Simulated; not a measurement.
# Cr2NC5H3, PBE: a self-consistent calculation at fixed positions

Program: an electronic-structure code (development build), plane waves with its own PAW datasets. The cell is a known structure type with other elements put in, then strained and with its atoms displaced. It was generated, and needn't be a real material.

## Input

Lengths are in Å, energies in eV and positions fractional. Keys for the starting density, mixing and convergence are left out.

```yaml
crystal:
  lattice:
    - [-2.88113, 0.042575, 2.512379]
    - [2.919673, -0.030292, 2.554705]
    - [-0.071819, 6.920163, 2.550404]
  atoms:
    - { symbol: Cr, position: [0.029796, 0.022528, 0.656232] }
    - { symbol: Cr, position: [0.682456, 0.690187, 0.342127] }
    - { symbol: "N", position: [0.776944, 0.778575, 0.999343] }
    - { symbol: C, position: [0.737222, 0.727726, 0.863804] }
    - { symbol: C, position: [0.599861, 0.599889, 0.13365] }
    - { symbol: C, position: [0.520775, 0.517527, 0.852351] }
    - { symbol: C, position: [0.382243, 0.385542, 0.145894] }
    - { symbol: H, position: [0.488911, 0.48794, 0.746279] }
    - { symbol: H, position: [0.238323, 0.250742, 0.250405] }
    - { symbol: C, position: [0.339493, 0.33839, 0.995318] }
    - { symbol: H, position: [0.180704, 0.172142, 0.996437] }
kpoints:
  mp_grid: { grid: [5, 5, 3], shift: [0.0, 0.0, 0.0] }
magnetization:
  spin_polarized: false
scf:
  occupations: { method: fermi_dirac }
  lower_state_search: "off"
hamiltonian:
  pseudopotentials: { kind: paw }
  xc: pbe
basis:
  ecutwfc: 420
```

## Result

- Free energy: -8405.4334 eV per cell, -764.1303 eV per atom (its zero depends on the PAW datasets)
- Energy extrapolated to zero smearing: -8405.2232 eV per cell
- Valence electrons: 56
- k-points at the start of the run: 38
- Spin: not polarised

Electrons near each atom are the smooth valence density's integral over a sphere (radii in Å: Cr 1.40, N 1.02, C 1.06, H 0.66). The spheres may overlap, only waves up to 11 Å⁻¹ are summed, and the values aren't ionic charges.

| Atom | Electrons |
|---|---|
| Cr 1 | 13.40 |
| Cr 2 | 13.37 |
| N 3 | 6.67 |
| C 4 | 6.57 |
| C 5 | 6.75 |
| C 6 | 6.36 |
| C 7 | 6.30 |
| H 8 | 1.27 |
| H 9 | 1.28 |
| C 10 | 6.17 |
| H 11 | 1.34 |

Long-wave Fourier components of the smooth valence density, as its integral over the cell times exp(-iG·r), in electrons:

| h k l | d, Å | Re | Im |
|---|---|---|---|
| 0 0 1 | 6.912 | 4.06 | 0.13 |
| 0 1 0 | 3.716 | -2.44 | 11.1 |
| 0 1 1 | 3.691 | -2.85 | 10.1 |
| 1 0 1 | 3.672 | -2.35 | 10.8 |
| 1 0 0 | 3.634 | -2.77 | 10.3 |
| 0 0 2 | 3.456 | -4.33 | 0.08 |
| 0 1 -1 | 2.971 | -13.2 | -12.3 |
| 1 0 2 | 2.956 | -12.4 | -12.4 |
| 0 1 2 | 2.933 | -12.0 | -12.4 |
| 1 -1 0 | 2.899 | 35.6 | -0.09 |
| 1 0 -1 | 2.897 | -12.8 | -12.1 |
| 1 -1 1 | 2.699 | 3.08 | -0.03 |
| 1 -1 -1 | 2.650 | 1.17 | -0.17 |
| 1 1 1 | 2.533 | -7.08 | 18.5 |

This state isn't known to be the ground state.
